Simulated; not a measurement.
# Y3Ag3Mg3, PBEsol: a self-consistent calculation at fixed positions

Program: an electronic-structure code (development build), plane waves with its own PAW datasets. The cell is strained, with displaced atoms. It was generated, and needn't be a real material.

## Input

Lengths are in Å, energies in eV and positions fractional. Keys for the starting density, mixing and convergence are left out.

```yaml
crystal:
  lattice:
    - [3.719716, 6.51368, -0.061248]
    - [-3.73921, 6.524934, -0.168002]
    - [0.057662, -0.071492, 4.045852]
  atoms:
    - { symbol: "Y", position: [0.577352, 0.447657, 0.53764] }
    - { symbol: "Y", position: [0.405515, 0.975756, 0.498637] }
    - { symbol: "Y", position: [0.969985, 0.59168, 0.441396] }
    - { symbol: Ag, position: [0.371139, 0.298294, 0.909437] }
    - { symbol: Ag, position: [0.605054, 0.68986, 0.029147] }
    - { symbol: Ag, position: [0.98927, 0.012678, 0.485275] }
    - { symbol: Mg, position: [0.284275, 0.713364, 0.966413] }
    - { symbol: Mg, position: [0.732318, 0.997902, 0.030026] }
    - { symbol: Mg, position: [0.998893, 0.231065, 0.982069] }
kpoints:
  mp_grid: { grid: [3, 3, 5], shift: [0.5, 0.5, 0.0] }
magnetization:
  spin_polarized: false
scf:
  occupations: { method: fermi_dirac }
  lower_state_search: "off"
hamiltonian:
  pseudopotentials: { kind: paw }
  xc: pbesol
basis:
  ecutwfc: 420
```

## Result

- Free energy: -39688.5836 eV per cell, -4409.8426 eV per atom (its zero depends on the PAW datasets)
- Energy extrapolated to zero smearing: -39688.4663 eV per cell
- Valence electrons: 120
- k-points at the start of the run: 23
- Spin: not polarised

Electrons near each atom are the smooth valence density's integral over a sphere (radii in Å: Y 1.40, Ag 1.40, Mg 1.40). The spheres may overlap, only waves up to 11 Å⁻¹ are summed, and the values aren't ionic charges.

| Atom | Electrons |
|---|---|
| Y 1 | 9.01 |
| Y 2 | 9.00 |
| Y 3 | 8.80 |
| Ag 4 | 18.21 |
| Ag 5 | 18.47 |
| Ag 6 | 18.21 |
| Mg 7 | 9.30 |
| Mg 8 | 9.09 |
| Mg 9 | 9.07 |

Long-wave Fourier components of the smooth valence density, as its integral over the cell times exp(-iG·r), in electrons:

| h k l | d, Å | Re | Im |
|---|---|---|---|
| 1 1 0 | 6.516 | 7.11 | -5.75 |
| 0 1 0 | 6.478 | 6.55 | 1.54 |
| 1 0 0 | 6.466 | -8.90 | 0.32 |
| 0 0 1 | 4.043 | 15.9 | 4.15 |
| 1 2 0 | 3.757 | 25.7 | 4.82 |
| 2 1 0 | 3.750 | 21.9 | 0.04 |
| 1 -1 0 | 3.728 | 26.6 | 9.93 |
| 0 1 -1 | 3.497 | -21.8 | 4.21 |
| 1 1 -1 | 3.491 | -6.26 | -0.88 |
| 1 0 1 | 3.439 | -13.0 | -8.36 |
| 1 0 -1 | 3.417 | -32.3 | 5.83 |
| 1 1 1 | 3.382 | -17.5 | 1.34 |
| 0 1 1 | 3.366 | -0.98 | -3.43 |
| 2 2 0 | 3.258 | -2.01 | -8.03 |

This state isn't known to be the ground state.
